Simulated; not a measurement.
# Mn4In8H4, a composed functional: a self-consistent calculation at fixed positions

Program: an electronic-structure code (development build), plane waves with its own PAW datasets. The cell is a known structure type with other elements put in, at an estimated volume. It was generated, and needn't be a real material.

## Input

Lengths are in Å, energies in eV and positions fractional. Keys for the starting density, mixing and convergence are left out.

```yaml
crystal:
  lattice:
    - [6.64204931, 0.0, 0.0]
    - [0.0, 6.60823788, 0.0]
    - [-2.74174883, 0.0, 6.04976198]
  atoms:
    - { symbol: Mn, position: [0.76316, 0.01033, 0.75464] }
    - { symbol: Mn, position: [0.23684, 0.51033, 0.74536] }
    - { symbol: Mn, position: [0.23684, 0.98967, 0.24536] }
    - { symbol: Mn, position: [0.76316, 0.48967, 0.25464] }
    - { symbol: In, position: [0.8752, 0.1256, 0.1206] }
    - { symbol: In, position: [0.1248, 0.6256, 0.3794] }
    - { symbol: In, position: [0.1248, 0.8744, 0.8794] }
    - { symbol: In, position: [0.8752, 0.3744, 0.6206] }
    - { symbol: In, position: [0.3749, 0.1238, 0.6279] }
    - { symbol: In, position: [0.6251, 0.6238, 0.8721] }
    - { symbol: In, position: [0.6251, 0.8762, 0.3721] }
    - { symbol: In, position: [0.3749, 0.3762, 0.1279] }
    - { symbol: H, position: [0.284, 0.027, 0.725] }
    - { symbol: H, position: [0.716, 0.527, 0.775] }
    - { symbol: H, position: [0.716, 0.973, 0.275] }
    - { symbol: H, position: [0.284, 0.473, 0.225] }
kpoints:
  mp_grid: { grid: [3, 3, 3], shift: [0.5, 0.5, 0.5] }
magnetization:
  spin_polarized: false
scf:
  occupations: { method: fermi_dirac }
  lower_state_search: "off"
hamiltonian:
  pseudopotentials: { kind: paw }
  xc: { exchange: { pbe: 0.62, slater: 0.38 }, correlation: pbe }
basis:
  ecutwfc: 420
```

## Result

- Free energy: -59684.3849 eV per cell, -3730.2741 eV per atom (its zero depends on the PAW datasets)
- Energy extrapolated to zero smearing: -59683.9585 eV per cell
- Valence electrons: 168
- k-points at the start of the run: 10
- Spin: not polarised

Electrons near each atom are the smooth valence density's integral over a sphere (radii in Å: Mn 1.40, In 1.40, H 0.66). The spheres may overlap, only waves up to 11 Å⁻¹ are summed, and the values aren't ionic charges.

| Atom | Electrons |
|---|---|
| Mn 1 | 14.82 |
| Mn 2 | 14.82 |
| Mn 3 | 14.82 |
| Mn 4 | 14.82 |
| In 5 | 11.72 |
| In 6 | 11.72 |
| In 7 | 11.72 |
| In 8 | 11.72 |
| In 9 | 12.10 |
| In 10 | 12.10 |
| In 11 | 12.10 |
| In 12 | 12.10 |
| H 13 | 1.04 |
| H 14 | 1.04 |
| H 15 | 1.04 |
| H 16 | 1.04 |

Long-wave Fourier components of the smooth valence density, as its integral over the cell times exp(-iG·r), in electrons:

| h k l | d, Å | Re | Im |
|---|---|---|---|
| 1 0 0 | 6.050 | 3.80 | 0.00 |
| 1 1 0 | 4.462 | 2.94 | 0.00 |
| 1 -1 0 | 4.462 | -2.94 | 0.00 |
| 0 1 1 | 4.462 | 1.70 | 0.00 |
| 0 1 -1 | 4.462 | 1.70 | 0.00 |
| 1 1 -1 | 4.264 | 46.6 | 0.00 |
| 1 -1 -1 | 4.264 | 46.6 | 0.00 |
| 1 0 -2 | 3.306 | 2.59 | 0.00 |
| 0 2 0 | 3.304 | 46.9 | 0.00 |
| 1 1 1 | 3.161 | 4.66 | 0.00 |
| 1 -1 1 | 3.161 | 4.66 | 0.00 |
| 2 0 0 | 3.025 | -43.7 | 0.00 |
| 0 0 2 | 3.025 | -43.8 | 0.00 |
| 2 1 -1 | 2.957 | 8.02 | 0.00 |

This state isn't known to be the ground state.
